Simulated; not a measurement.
# Ga4Au4Ca4, PBE: a self-consistent calculation at fixed positions

Program: an electronic-structure code (development build), plane waves with its own PAW datasets. The cell is strained, with displaced atoms. It was generated, and needn't be a real material.

## Input

Lengths are in Å, energies in eV and positions fractional. Keys for the starting density, mixing and convergence are left out.

```yaml
crystal:
  lattice:
    - [7.372762, 0.047159, -0.005124]
    - [0.029415, 4.547003, -0.017611]
    - [-0.005441, -0.029984, 7.722873]
  atoms:
    - { symbol: Ga, position: [0.229661, 0.236517, 0.060253] }
    - { symbol: Ga, position: [0.326847, 0.719535, 0.569347] }
    - { symbol: Ga, position: [0.698639, 0.204712, 0.427456] }
    - { symbol: Ga, position: [0.806537, 0.73268, 0.930149] }
    - { symbol: Au, position: [0.316599, 0.223867, 0.404608] }
    - { symbol: Au, position: [0.216347, 0.772025, 0.907906] }
    - { symbol: Au, position: [0.776735, 0.267069, 0.078628] }
    - { symbol: Au, position: [0.679401, 0.731182, 0.582009] }
    - { symbol: Ca, position: [0.007509, 0.240704, 0.702145] }
    - { symbol: Ca, position: [0.463296, 0.720638, 0.169769] }
    - { symbol: Ca, position: [0.493114, 0.240436, 0.784521] }
    - { symbol: Ca, position: [0.976324, 0.782665, 0.285653] }
kpoints:
  mp_grid: { grid: [3, 4, 3], shift: [0.0, 0.0, 0.5] }
magnetization:
  spin_polarized: false
scf:
  occupations: { method: fermi_dirac }
  lower_state_search: "off"
hamiltonian:
  pseudopotentials: { kind: paw }
  xc: pbe
basis:
  ecutwfc: 420
```

## Result

- Free energy: -75004.3368 eV per cell, -6250.3614 eV per atom (its zero depends on the PAW datasets)
- Energy extrapolated to zero smearing: -75004.2312 eV per cell
- Valence electrons: 168
- k-points at the start of the run: 19
- Spin: not polarised

Electrons near each atom are the smooth valence density's integral over a sphere (radii in Å: Ga 1.40, Au 1.40, Ca 1.40). The spheres may overlap, only waves up to 11 Å⁻¹ are summed, and the values aren't ionic charges.

| Atom | Electrons |
|---|---|
| Ga 1 | 12.15 |
| Ga 2 | 12.12 |
| Ga 3 | 12.08 |
| Ga 4 | 12.07 |
| Au 5 | 17.92 |
| Au 6 | 17.99 |
| Au 7 | 17.92 |
| Au 8 | 17.96 |
| Ca 9 | 8.42 |
| Ca 10 | 8.55 |
| Ca 11 | 8.51 |
| Ca 12 | 8.42 |

Long-wave Fourier components of the smooth valence density, as its integral over the cell times exp(-iG·r), in electrons:

| h k l | d, Å | Re | Im |
|---|---|---|---|
| 0 0 1 | 7.723 | 2.36 | 1.20 |
| 1 0 0 | 7.372 | -11.6 | -1.45 |
| 1 0 -1 | 5.336 | 18.9 | -2.50 |
| 1 0 1 | 5.329 | 21.3 | -1.90 |
| 0 1 0 | 4.547 | 2.92 | -0.04 |
| 0 1 -1 | 3.931 | 18.4 | 3.11 |
| 0 1 1 | 3.905 | -22.6 | -2.33 |
| 1 1 0 | 3.892 | 2.83 | -3.01 |
| 0 0 2 | 3.861 | 31.2 | -0.53 |
| 1 -1 0 | 3.848 | 1.60 | -4.97 |
| 2 0 0 | 3.686 | -49.4 | 9.55 |
| 1 1 -1 | 3.486 | 4.25 | -1.85 |
| 1 1 1 | 3.466 | 16.0 | -2.51 |
| 1 -1 1 | 3.452 | -13.9 | -9.12 |

This state isn't known to be the ground state.
